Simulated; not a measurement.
# Os2B4Si, PBE: a self-consistent calculation at fixed positions

Program: an electronic-structure code (development build), plane waves with its own PAW datasets. The cell is a crystal's, with a point defect. It was generated, and needn't be a real material.

## Input

Lengths are in Å, energies in eV and positions fractional. Keys for the starting density, mixing and convergence are left out.

```yaml
crystal:
  lattice:
    - [4.975181, -0.03088, -0.016127]
    - [-0.018934, 3.090225, -0.069335]
    - [-0.014102, -0.098885, 4.49574]
  atoms:
    - { symbol: Os, position: [0.241185, 0.236951, 0.157648] }
    - { symbol: Os, position: [0.752598, 0.747022, 0.853119] }
    - { symbol: B, position: [0.0564, 0.270733, 0.647928] }
    - { symbol: B, position: [0.436649, 0.249192, 0.63752] }
    - { symbol: B, position: [0.559379, 0.751607, 0.362034] }
    - { symbol: B, position: [0.939614, 0.76006, 0.365532] }
    - { symbol: Si, position: [0.70037, 0.178289, 0.351732] }
kpoints:
  mp_grid: { grid: [4, 6, 4], shift: [0.5, 0.0, 0.5] }
magnetization:
  spin_polarized: false
scf:
  occupations: { method: fermi_dirac }
  lower_state_search: "off"
hamiltonian:
  pseudopotentials: { kind: paw }
  xc: pbe
basis:
  ecutwfc: 420
```

## Result

- Free energy: -24018.9637 eV per cell, -3431.2805 eV per atom (its zero depends on the PAW datasets)
- Energy extrapolated to zero smearing: -24018.9071 eV per cell
- Valence electrons: 48
- k-points at the start of the run: 48
- Spin: not polarised

Electrons near each atom are the smooth valence density's integral over a sphere (radii in Å: Os 1.40, B 1.15, Si 1.40). The spheres may overlap, only waves up to 11 Å⁻¹ are summed, and the values aren't ionic charges.

| Atom | Electrons |
|---|---|
| Os 1 | 14.95 |
| Os 2 | 14.99 |
| B 3 | 2.93 |
| B 4 | 3.10 |
| B 5 | 3.84 |
| B 6 | 3.37 |
| Si 7 | 5.88 |

Long-wave Fourier components of the smooth valence density, as its integral over the cell times exp(-iG·r), in electrons:

| h k l | d, Å | Re | Im |
|---|---|---|---|
| 1 0 0 | 4.975 | 0.13 | 2.44 |
| 0 0 1 | 4.492 | 7.35 | -2.26 |
| 1 0 -1 | 3.345 | 14.3 | -0.58 |
| 1 0 1 | 3.323 | -12.6 | -0.18 |
| 0 1 0 | 3.088 | 1.14 | -0.90 |
| 1 -1 0 | 2.638 | 16.5 | -0.22 |
| 1 1 0 | 2.609 | -16.7 | -0.41 |
| 0 1 -1 | 2.599 | 9.80 | 1.87 |
| 0 1 1 | 2.493 | -9.29 | -0.45 |
| 2 0 0 | 2.487 | -12.2 | -0.96 |
| 1 -1 1 | 2.310 | 7.10 | -0.45 |
| 1 1 -1 | 2.297 | -6.17 | -0.82 |
| 0 0 2 | 2.246 | -5.00 | 0.91 |
| 1 -1 -1 | 2.242 | 6.41 | -0.09 |

This state isn't known to be the ground state.
